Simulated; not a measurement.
# Zn2Sb2Sr, PBE: a self-consistent calculation at fixed positions

Program: an electronic-structure code (development build), plane waves with its own PAW datasets. The cell is a crystal's, with a point defect. It was generated, and needn't be a real material.

## Input

Lengths are in Å, energies in eV and positions fractional. Keys for the starting density, mixing and convergence are left out.

```yaml
crystal:
  lattice:
    - [2.211641, 3.844367, 0.032962]
    - [-2.28377, 3.886011, 0.027494]
    - [0.009376, 0.059849, 7.697542]
  atoms:
    - { symbol: Zn, position: [0.319561, 0.347783, 0.620656] }
    - { symbol: Sb, position: [0.68479, 0.635852, 0.369344] }
    - { symbol: Sr, position: [0.974592, 0.042311, 0.989891] }
    - { symbol: Sb, position: [0.338567, 0.338462, 0.290234] }
    - { symbol: Zn, position: [0.689513, 0.639347, 0.746264] }
kpoints:
  mp_grid: { grid: [5, 5, 3], shift: [0.0, 0.5, 0.5] }
magnetization:
  spin_polarized: false
scf:
  occupations: { method: fermi_dirac }
  lower_state_search: "off"
hamiltonian:
  pseudopotentials: { kind: paw }
  xc: pbe
basis:
  ecutwfc: 420
```

## Result

- Free energy: -23150.1329 eV per cell, -4630.0266 eV per atom (its zero depends on the PAW datasets)
- Energy extrapolated to zero smearing: -23150.1033 eV per cell
- Valence electrons: 64
- k-points at the start of the run: 38
- Spin: not polarised

Electrons near each atom are the smooth valence density's integral over a sphere (radii in Å: Zn 1.40, Sb 1.40, Sr 1.40). The spheres may overlap, only waves up to 11 Å⁻¹ are summed, and the values aren't ionic charges.

| Atom | Electrons |
|---|---|
| Zn 1 | 11.18 |
| Sb 2 | 13.34 |
| Sr 3 | 8.02 |
| Sb 4 | 13.47 |
| Zn 5 | 11.16 |

Long-wave Fourier components of the smooth valence density, as its integral over the cell times exp(-iG·r), in electrons:

| h k l | d, Å | Re | Im |
|---|---|---|---|
| 0 0 1 | 7.697 | -12.5 | -3.57 |
| 0 1 0 | 3.917 | -18.6 | -3.09 |
| 1 1 0 | 3.864 | -12.7 | -0.80 |
| 1 0 0 | 3.854 | -11.6 | 1.88 |
| 0 0 2 | 3.848 | -13.2 | 6.55 |
| 0 1 1 | 3.499 | 10.4 | 1.59 |
| 0 1 -1 | 3.483 | 19.3 | 0.10 |
| 1 1 1 | 3.475 | 17.4 | -1.91 |
| 1 0 1 | 3.460 | 7.72 | 4.86 |
| 1 0 -1 | 3.433 | 16.3 | 0.24 |
| 1 1 -1 | 3.432 | 7.87 | -2.52 |
| 0 1 2 | 2.753 | 4.07 | -4.06 |
| 1 1 2 | 2.748 | 21.6 | 0.35 |
| 0 1 -2 | 2.738 | 21.9 | 0.29 |

This state isn't known to be the ground state.
